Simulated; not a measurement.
# Ge2YbMg2, r2SCAN: a self-consistent calculation at fixed positions

Program: an electronic-structure code (development build), plane waves with its own PAW datasets. The cell is a known structure type with other elements put in, at an estimated volume. It was generated, and needn't be a real material.

## Input

Lengths are in Å, energies in eV and positions fractional. Keys for the starting density, mixing and convergence are left out.

```yaml
crystal:
  lattice:
    - [4.337517, 0.0, 0.0]
    - [-2.168759, 3.756402, 0.0]
    - [0.0, 0.0, 7.033308]
  atoms:
    - { symbol: Ge, position: [0.6667, 0.3333, 0.24529] }
    - { symbol: Ge, position: [0.3333, 0.6667, 0.75471] }
    - { symbol: Yb, position: [0.0, 0.0, 0.0] }
    - { symbol: Mg, position: [0.6667, 0.3333, 0.6317] }
    - { symbol: Mg, position: [0.3333, 0.6667, 0.3683] }
kpoints:
  mp_grid: { grid: [5, 5, 3], shift: [0.0, 0.0, 0.5] }
magnetization:
  spin_polarized: false
scf:
  occupations: { method: gaussian, width: 0.0171 }
  lower_state_search: standard
hamiltonian:
  pseudopotentials: { kind: paw }
  xc: r2scan
basis:
  ecutwfc: 500
```

## Result

- Free energy: -26266.4786 eV per cell, -5253.2957 eV per atom (its zero depends on the PAW datasets)
- Energy extrapolated to zero smearing: -26266.4784 eV per cell
- Valence electrons: 72
- k-points at the start of the run: 24
- Spin: not polarised

Electrons near each atom are the smooth valence density's integral over a sphere (radii in Å: Ge 1.40, Yb 1.40, Mg 1.40). The spheres may overlap, only waves up to 11 Å⁻¹ are summed, and the values aren't ionic charges.

| Atom | Electrons |
|---|---|
| Ge 1 | 13.06 |
| Ge 2 | 13.06 |
| Yb 3 | 21.94 |
| Mg 4 | 9.06 |
| Mg 5 | 9.06 |

Long-wave Fourier components of the smooth valence density, as its integral over the cell times exp(-iG·r), in electrons:

| h k l | d, Å | Re | Im |
|---|---|---|---|
| 0 0 1 | 7.033 | 10.4 | 0.00 |
| 0 1 0 | 3.756 | -0.30 | 0.00 |
| 1 0 0 | 3.756 | -0.30 | 0.00 |
| 1 -1 0 | 3.756 | -0.32 | 0.00 |
| 0 0 2 | 3.517 | -4.64 | 0.00 |
| 0 1 1 | 3.313 | 13.6 | 0.00 |
| 0 1 -1 | 3.313 | 30.4 | 0.00 |
| 1 0 1 | 3.313 | 30.4 | 0.00 |
| 1 0 -1 | 3.313 | 13.6 | 0.00 |
| 1 -1 1 | 3.313 | 13.6 | 0.00 |
| 1 -1 -1 | 3.313 | 30.4 | 0.00 |
| 0 1 2 | 2.567 | 11.9 | 0.00 |
| 0 1 -2 | 2.567 | 36.4 | 0.00 |
| 1 0 2 | 2.567 | 36.4 | 0.00 |

This state isn't known to be the ground state.
